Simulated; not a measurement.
# Eu2O2, LDA: a self-consistent calculation at fixed positions

Program: an electronic-structure code (development build), plane waves with its own PAW datasets. The cell is a known structure type with other elements put in, at an estimated volume. It was generated, and needn't be a real material.

## Input

Lengths are in Å, energies in eV and positions fractional. Keys for the starting density, mixing and convergence are left out.

```yaml
crystal:
  lattice:
    - [5.2156549, 2.60782745, 2.60782745]
    - [2.60782745, 5.2156549, 2.60782745]
    - [2.60782745, 2.60782745, 5.2156549]
  atoms:
    - { symbol: Eu, position: [0.0, 0.0, 0.0], spin: 7.0 }
    - { symbol: Eu, position: [0.5, 0.5, 0.5], spin: 7.0 }
    - { symbol: O, position: [0.25, 0.25, 0.25] }
    - { symbol: O, position: [0.75, 0.75, 0.75] }
kpoints:
  mp_grid: { grid: [6, 6, 6], shift: [0.0, 0.0, 0.0] }
magnetization:
  spin_polarized: true
scf:
  occupations: { method: fermi_dirac, width: 0.0196 }
hamiltonian:
  pseudopotentials: { kind: paw }
  xc: lda
basis:
  ecutwfc: 420
```

## Result

- Free energy: -18248.1707 eV per cell, -4562.0427 eV per atom (its zero depends on the PAW datasets)
- Energy extrapolated to zero smearing: -18248.1687 eV per cell
- Valence electrons: 46
- k-points at the start of the run: 32
- Spin: collinear
- Total spin moment of the cell: about 13.9 μB

Electrons near each atom are the smooth valence density's integral over a sphere (radii in Å: Eu 1.40, O 0.95). The spheres may overlap, only waves up to 11 Å⁻¹ are summed, and the values aren't ionic charges. The spin moments are the program's own, from other spheres that don't overlap.

| Atom | Electrons | Spin moment, μB |
|---|---|---|
| Eu 1 | 14.84 | 6.63 |
| Eu 2 | 14.84 | 6.63 |
| O 3 | 5.55 | -0.07 |
| O 4 | 5.55 | -0.07 |

Long-wave Fourier components of the smooth valence density, as its integral over the cell times exp(-iG·r), in electrons:

| h k l | d, Å | Re | Im |
|---|---|---|---|
| 0 1 1 | 3.011 | 10.5 | 0.00 |
| 1 0 1 | 3.011 | 10.5 | 0.00 |
| 1 1 0 | 3.011 | 10.5 | 0.00 |
| 2 2 2 | 3.011 | 10.5 | 0.00 |
| 1 1 2 | 2.608 | 25.2 | 0.00 |
| 1 2 1 | 2.608 | 25.2 | 0.00 |
| 2 1 1 | 2.608 | 25.2 | 0.00 |
| 0 1 -1 | 1.844 | 15.6 | 0.00 |
| 1 0 -1 | 1.844 | 15.6 | 0.00 |
| 1 -1 0 | 1.844 | 15.6 | 0.00 |
| 2 3 3 | 1.844 | 15.6 | 0.00 |
| 3 2 3 | 1.844 | 15.6 | 0.00 |
| 3 3 2 | 1.844 | 15.6 | 0.00 |
| 1 2 3 | 1.573 | 3.61 | 0.00 |

This state isn't known to be the ground state.
